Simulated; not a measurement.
# Si4Au2, a composed functional: a self-consistent calculation at fixed positions

Program: an electronic-structure code (development build), plane waves with its own PAW datasets. The cell is a known structure type with other elements put in, at an estimated volume. It was generated, and needn't be a real material.

## Input

Lengths are in Å, energies in eV and positions fractional. Keys for the starting density, mixing and convergence are left out.

```yaml
crystal:
  lattice:
    - [3.875731, 0.0, 0.0]
    - [-1.937866, 3.356485, 0.0]
    - [0.0, 0.0, 9.493455]
  atoms:
    - { symbol: Si, position: [0.0, 0.0, 0.38] }
    - { symbol: Si, position: [0.0, 0.0, 0.62] }
    - { symbol: Si, position: [0.6667, 0.3333, 0.023] }
    - { symbol: Si, position: [0.3333, 0.6667, 0.977] }
    - { symbol: Au, position: [0.6667, 0.3333, 0.306] }
    - { symbol: Au, position: [0.3333, 0.6667, 0.694] }
kpoints:
  mp_grid: { grid: [5, 5, 2], shift: [0.0, 0.0, 0.5] }
magnetization:
  spin_polarized: false
scf:
  occupations: { method: fermi_dirac }
  lower_state_search: "off"
hamiltonian:
  pseudopotentials: { kind: paw }
  xc: { exchange: { rpbe: 0.88, slater: 0.12 }, correlation: lda }
basis:
  ecutwfc: 420
```

## Result

- Free energy: -29008.7517 eV per cell, -4834.7919 eV per atom (its zero depends on the PAW datasets)
- Energy extrapolated to zero smearing: -29008.7002 eV per cell
- Valence electrons: 54
- k-points at the start of the run: 15
- Spin: not polarised

Electrons near each atom are the smooth valence density's integral over a sphere (radii in Å: Si 1.40, Au 1.40). The spheres may overlap, only waves up to 11 Å⁻¹ are summed, and the values aren't ionic charges.

| Atom | Electrons |
|---|---|
| Si 1 | 3.82 |
| Si 2 | 3.82 |
| Si 3 | 3.59 |
| Si 4 | 3.59 |
| Au 5 | 18.13 |
| Au 6 | 18.13 |

Long-wave Fourier components of the smooth valence density, as its integral over the cell times exp(-iG·r), in electrons:

| h k l | d, Å | Re | Im |
|---|---|---|---|
| 0 0 1 | 9.493 | -10.6 | 0.00 |
| 0 0 2 | 4.747 | -18.6 | 0.00 |
| 0 1 0 | 3.357 | -11.4 | 0.00 |
| 1 0 0 | 3.357 | -11.4 | 0.00 |
| 1 -1 0 | 3.357 | -11.4 | 0.00 |
| 0 1 1 | 3.164 | -19.1 | 0.00 |
| 0 1 -1 | 3.164 | 21.3 | 0.00 |
| 1 0 1 | 3.164 | 21.3 | 0.00 |
| 1 0 -1 | 3.164 | -19.1 | 0.00 |
| 1 -1 1 | 3.164 | -19.1 | 0.00 |
| 1 -1 -1 | 3.164 | 21.3 | 0.00 |
| 0 0 3 | 3.164 | 25.1 | 0.00 |
| 0 1 2 | 2.740 | 19.1 | 0.00 |
| 0 1 -2 | 2.740 | -4.19 | 0.00 |

This state isn't known to be the ground state.
